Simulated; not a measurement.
# PbTiO3, a composed functional: a self-consistent calculation at fixed positions

Program: an electronic-structure code (development build), plane waves with its own PAW datasets. The cell matches entry 9011193 of the Crystallography Open Database, at 1.039 times its volume per atom.

## Input

Lengths are in Å, energies in eV and positions fractional. Keys for the starting density, mixing and convergence are left out.

```yaml
crystal:
  lattice:
    - [4.02097612, 0.0, 0.0]
    - [0.0, 4.02097612, 0.0]
    - [0.0, 0.0, 4.02097612]
  atoms:
    - { symbol: Pb, position: [0.0, 0.0, 0.0] }
    - { symbol: Ti, position: [0.5, 0.5, 0.5], spin: 1.0 }
    - { symbol: O, position: [0.5, 0.5, 0.0] }
    - { symbol: O, position: [0.5, 0.0, 0.5] }
    - { symbol: O, position: [0.0, 0.5, 0.5] }
kpoints:
  mp_grid: { grid: [3, 3, 3], shift: [0, 0, 0] }
magnetization:
  spin_polarized: true
scf:
  occupations: { method: fermi_dirac }
hamiltonian:
  pseudopotentials: { kind: paw }
  xc: { exchange: pbe, correlation: pbe, exx: { coeff: 0.353 } }
basis:
  ecutwfc: 420
```

## Result

The hybrid ran on the mesh above. Its free energy and density were then corrected to a 5×5×5 mesh, by adding the change that a PBE run showed between the two meshes.

- Free energy: -16112.1390 eV per cell, -3222.4278 eV per atom (its zero depends on the PAW datasets)
- Valence electrons: 44
- k-points at the start of the run: 4
- Spin: collinear, with every site's spin moment under 0.01 μB

Electrons near each atom are the smooth valence density's integral over a sphere (radii in Å: Pb 1.40, Ti 1.40, O 0.95). The spheres may overlap, only waves up to 11 Å⁻¹ are summed, and the values aren't ionic charges.

| Atom | Electrons |
|---|---|
| Pb 1 | 11.70 |
| Ti 2 | 11.42 |
| O 3 | 5.72 |
| O 4 | 5.72 |
| O 5 | 5.72 |

Long-wave Fourier components of the smooth valence density, as its integral over the cell times exp(-iG·r), in electrons:

| h k l | d, Å | Re | Im |
|---|---|---|---|
| 0 0 1 | 4.021 | -4.30 | 0.00 |
| 0 1 0 | 4.021 | -4.30 | 0.00 |
| 1 0 0 | 4.021 | -4.30 | 0.00 |
| 0 1 1 | 2.843 | 9.36 | 0.00 |
| 0 1 -1 | 2.843 | 9.36 | 0.00 |
| 1 0 1 | 2.843 | 9.36 | 0.00 |
| 1 0 -1 | 2.843 | 9.36 | 0.00 |
| 1 1 0 | 2.843 | 9.36 | 0.00 |
| 1 -1 0 | 2.843 | 9.36 | 0.00 |
| 1 1 1 | 2.321 | 10.9 | 0.00 |
| 1 1 -1 | 2.321 | 10.9 | 0.00 |
| 1 -1 1 | 2.321 | 10.9 | 0.00 |
| 1 -1 -1 | 2.321 | 10.9 | 0.00 |
| 0 0 2 | 2.010 | 18.3 | 0.00 |

This state isn't known to be the ground state.
